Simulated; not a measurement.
# Mg4Br8, a composed functional: a self-consistent calculation at fixed positions

Program: an electronic-structure code (development build), plane waves with its own PAW datasets. The cell is strained, with displaced atoms. It was generated, and needn't be a real material.

## Input

Lengths are in Å, energies in eV and positions fractional. Keys for the starting density, mixing and convergence are left out.

```yaml
crystal:
  lattice:
    - [5.770631, 3.321073, -0.033424]
    - [-3.83432, 6.620034, -0.006446]
    - [3.819084, -0.014911, 6.27744]
  atoms:
    - { symbol: Mg, position: [0.00537, 0.958817, 0.977125] }
    - { symbol: Mg, position: [0.986323, 0.528724, 0.0379] }
    - { symbol: Mg, position: [0.549994, 0.261446, 0.946639] }
    - { symbol: Mg, position: [0.484795, 0.720959, 0.970108] }
    - { symbol: Br, position: [0.017319, 0.294663, 0.285324] }
    - { symbol: Br, position: [0.06847, 0.793139, 0.205465] }
    - { symbol: Br, position: [0.55274, 0.015657, 0.238662] }
    - { symbol: Br, position: [0.586137, 0.583283, 0.207216] }
    - { symbol: Br, position: [0.458094, 0.441756, 0.732572] }
    - { symbol: Br, position: [0.470842, 0.937107, 0.727268] }
    - { symbol: Br, position: [0.966846, 0.221533, 0.761767] }
    - { symbol: Br, position: [0.956323, 0.736729, 0.792914] }
kpoints:
  mp_grid: { grid: [3, 3, 3], shift: [0.5, 0.0, 0.0] }
magnetization:
  spin_polarized: false
scf:
  occupations: { method: fermi_dirac }
  lower_state_search: "off"
hamiltonian:
  pseudopotentials: { kind: paw }
  xc: { exchange: r2scan, correlation: pbesol }
basis:
  ecutwfc: 500
```

## Result

- Free energy: -30123.8679 eV per cell, -2510.3223 eV per atom (its zero depends on the PAW datasets)
- Energy extrapolated to zero smearing: -30123.8679 eV per cell
- Valence electrons: 96
- k-points at the start of the run: 14
- Spin: not polarised

Electrons near each atom are the smooth valence density's integral over a sphere (radii in Å: Mg 1.40, Br 1.40). The spheres may overlap, only waves up to 11 Å⁻¹ are summed, and the values aren't ionic charges.

| Atom | Electrons |
|---|---|
| Mg 1 | 9.45 |
| Mg 2 | 9.14 |
| Mg 3 | 8.77 |
| Mg 4 | 9.01 |
| Br 5 | 6.09 |
| Br 6 | 6.33 |
| Br 7 | 6.17 |
| Br 8 | 6.26 |
| Br 9 | 6.21 |
| Br 10 | 6.15 |
| Br 11 | 6.19 |
| Br 12 | 6.42 |

Long-wave Fourier components of the smooth valence density, as its integral over the cell times exp(-iG·r), in electrons:

| h k l | d, Å | Re | Im |
|---|---|---|---|
| 0 1 0 | 7.316 | -1.13 | 6.46 |
| 0 0 1 | 6.292 | 37.1 | 3.89 |
| 1 0 0 | 5.910 | 1.02 | 4.32 |
| 1 0 1 | 5.861 | 3.59 | -2.27 |
| 0 1 -1 | 5.658 | -5.62 | 5.95 |
| 1 1 0 | 4.927 | 4.33 | -0.60 |
| 1 -1 1 | 4.926 | 1.66 | -2.36 |
| 1 -1 0 | 4.326 | -2.03 | -2.59 |
| 1 1 1 | 4.288 | 2.39 | 9.26 |
| 0 1 1 | 4.202 | 0.49 | 9.49 |
| 0 2 -1 | 3.662 | 2.43 | 3.29 |
| 0 2 0 | 3.658 | -3.63 | 2.82 |
| 1 1 -1 | 3.568 | 9.25 | -1.72 |
| 1 0 -1 | 3.565 | 1.19 | 7.59 |

This state isn't known to be the ground state.
